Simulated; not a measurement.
# Tb3Al6Ge6, PBE: a self-consistent calculation at fixed positions

Program: an electronic-structure code (development build), plane waves with its own PAW datasets. The cell is a slab in vacuum. It was generated, and needn't be a real material.

## Input

Lengths are in Å, energies in eV and positions fractional. Keys for the starting density, mixing and convergence are left out.

```yaml
crystal:
  lattice:
    - [6.759031, 0.0, 0.0]
    - [-0.038413, 4.386365, 0.0]
    - [0.0, 0.0, 22.227813]
  atoms:
    - { symbol: Tb, position: [0.012228, 0.584317, 0.140413] }
    - { symbol: Tb, position: [0.019308, 0.997757, 0.310121] }
    - { symbol: Tb, position: [0.037929, 0.591173, 0.458761] }
    - { symbol: Al, position: [0.653193, 0.057087, 0.075938] }
    - { symbol: Al, position: [0.642249, 0.521732, 0.238171] }
    - { symbol: Al, position: [0.707161, 0.987513, 0.403531] }
    - { symbol: Al, position: [0.358716, 0.609708, 0.021808] }
    - { symbol: Al, position: [0.331107, 0.078972, 0.183231] }
    - { symbol: Al, position: [0.420654, 0.528054, 0.355277] }
    - { symbol: Ge, position: [0.233933, 0.11584, 0.068323] }
    - { symbol: Ge, position: [0.301665, 0.557393, 0.239935] }
    - { symbol: Ge, position: [0.322375, 0.09652, 0.40247] }
    - { symbol: Ge, position: [0.714604, 0.563783, 0.015406] }
    - { symbol: Ge, position: [0.76267, 0.016132, 0.177274] }
    - { symbol: Ge, position: [0.763776, 0.561983, 0.354468] }
kpoints:
  mp_grid: { grid: [3, 4, 1], shift: [0.5, 0.5, 0.0] }
magnetization:
  spin_polarized: false
scf:
  occupations: { method: fermi_dirac }
  lower_state_search: "off"
hamiltonian:
  pseudopotentials: { kind: paw }
  xc: pbe
basis:
  ecutwfc: 420
```

## Result

- Free energy: -58811.1824 eV per cell, -3920.7455 eV per atom (its zero depends on the PAW datasets)
- Energy extrapolated to zero smearing: -58809.8655 eV per cell
- Valence electrons: 159
- k-points at the start of the run: 6
- Spin: not polarised

Electrons near each atom are the smooth valence density's integral over a sphere (radii in Å: Tb 1.40, Al 1.40, Ge 1.40). The spheres may overlap, only waves up to 11 Å⁻¹ are summed, and the values aren't ionic charges.

| Atom | Electrons |
|---|---|
| Tb 1 | 16.92 |
| Tb 2 | 16.88 |
| Tb 3 | 16.84 |
| Al 4 | 2.08 |
| Al 5 | 2.09 |
| Al 6 | 2.23 |
| Al 7 | 1.99 |
| Al 8 | 2.04 |
| Al 9 | 2.27 |
| Ge 10 | 12.96 |
| Ge 11 | 13.23 |
| Ge 12 | 13.11 |
| Ge 13 | 12.87 |
| Ge 14 | 13.11 |
| Ge 15 | 13.41 |

Long-wave Fourier components of the smooth valence density, as its integral over the cell times exp(-iG·r), in electrons:

| h k l | d, Å | Re | Im |
|---|---|---|---|
| 0 0 1 | 22.228 | 3.24 | -100 |
| 0 0 2 | 11.114 | 0.57 | 4.20 |
| 0 0 3 | 7.409 | 7.02 | -35.0 |
| 1 0 0 | 6.759 | 33.0 | -4.52 |
| 1 0 1 | 6.466 | -14.1 | -13.1 |
| 1 0 -1 | 6.466 | -5.57 | 31.8 |
| 1 0 2 | 5.775 | -0.90 | -2.29 |
| 1 0 -2 | 5.775 | -2.58 | 1.24 |
| 0 0 4 | 5.557 | -8.25 | 4.08 |
| 1 0 3 | 4.993 | -20.8 | -1.36 |
| 1 0 -3 | 4.993 | -8.30 | 17.9 |
| 0 0 5 | 4.446 | 10.8 | -4.87 |
| 0 1 0 | 4.386 | -12.4 | 13.2 |
| 0 1 1 | 4.303 | 6.48 | -2.70 |

This state isn't known to be the ground state.
